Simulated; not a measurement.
# F4Cu4O4H4, a composed functional: a self-consistent calculation at fixed positions

Program: an electronic-structure code (development build), plane waves with its own PAW datasets. The cell is strained, with displaced atoms. It was generated, and needn't be a real material.

## Input

Lengths are in Å, energies in eV and positions fractional. Keys for the starting density, mixing and convergence are left out.

```yaml
crystal:
  lattice:
    - [5.050936, -0.025761, 0.054677]
    - [-0.030986, 6.274692, -0.219825]
    - [-1.83306, -0.151553, 4.597242]
  atoms:
    - { symbol: F, position: [0.366482, 0.389342, 0.73602] }
    - { symbol: F, position: [0.121452, 0.881217, 0.263964] }
    - { symbol: F, position: [0.618509, 0.606324, 0.253987] }
    - { symbol: F, position: [0.878782, 0.119982, 0.733357] }
    - { symbol: Cu, position: [0.258053, 0.123414, 0.982135] }
    - { symbol: Cu, position: [0.238434, 0.628503, 0.005453] }
    - { symbol: Cu, position: [0.737363, 0.87961, 0.98758] }
    - { symbol: Cu, position: [0.770041, 0.372579, 0.001312] }
    - { symbol: O, position: [0.169488, 0.362842, 0.182656] }
    - { symbol: O, position: [0.343283, 0.863989, 0.824361] }
    - { symbol: O, position: [0.849702, 0.627983, 0.815915] }
    - { symbol: O, position: [0.671468, 0.140043, 0.188449] }
    - { symbol: H, position: [0.198503, 0.373814, 0.384113] }
    - { symbol: H, position: [0.300282, 0.87502, 0.61713] }
    - { symbol: H, position: [0.781929, 0.630576, 0.618948] }
    - { symbol: H, position: [0.711046, 0.132179, 0.376513] }
kpoints:
  mp_grid: { grid: [4, 3, 4], shift: [0.5, 0.5, 0.0] }
magnetization:
  spin_polarized: false
scf:
  occupations: { method: fermi_dirac }
  lower_state_search: "off"
hamiltonian:
  pseudopotentials: { kind: paw }
  xc: { exchange: r2scan, correlation: pbesol }
basis:
  ecutwfc: 500
```

## Result

- Free energy: -32129.5344 eV per cell, -2008.0959 eV per atom (its zero depends on the PAW datasets)
- Energy extrapolated to zero smearing: -32129.3804 eV per cell
- Valence electrons: 132
- k-points at the start of the run: 24
- Spin: not polarised

Electrons near each atom are the smooth valence density's integral over a sphere (radii in Å: F 0.96, Cu 1.40, O 0.95, H 0.66). The spheres may overlap, only waves up to 11 Å⁻¹ are summed, and the values aren't ionic charges.

| Atom | Electrons |
|---|---|
| F 1 | 6.77 |
| F 2 | 6.76 |
| F 3 | 6.78 |
| F 4 | 6.78 |
| Cu 5 | 19.31 |
| Cu 6 | 19.29 |
| Cu 7 | 19.21 |
| Cu 8 | 19.09 |
| O 9 | 5.95 |
| O 10 | 5.96 |
| O 11 | 6.00 |
| O 12 | 6.01 |
| H 13 | 1.10 |
| H 14 | 1.03 |
| H 15 | 1.22 |
| H 16 | 1.30 |

Long-wave Fourier components of the smooth valence density, as its integral over the cell times exp(-iG·r), in electrons:

| h k l | d, Å | Re | Im |
|---|---|---|---|
| 0 1 0 | 6.263 | 0.02 | -0.68 |
| 1 0 0 | 4.710 | 1.63 | -0.58 |
| 0 0 1 | 4.608 | 71.1 | 2.21 |
| 1 0 -1 | 4.121 | 0.24 | -0.51 |
| 0 1 -1 | 3.842 | -1.12 | -2.10 |
| 1 -1 0 | 3.829 | 0.66 | 1.62 |
| 1 1 0 | 3.703 | 3.31 | -0.64 |
| 0 1 1 | 3.594 | 1.94 | 2.74 |
| 1 1 -1 | 3.494 | -5.97 | 2.69 |
| 1 -1 -1 | 3.393 | -6.34 | -0.82 |
| 0 2 0 | 3.131 | 0.68 | 0.04 |
| 1 0 1 | 2.823 | 1.13 | 0.12 |
| 0 2 -1 | 2.678 | -1.32 | -0.29 |
| 1 -2 0 | 2.651 | 23.8 | 1.05 |

This state isn't known to be the ground state.
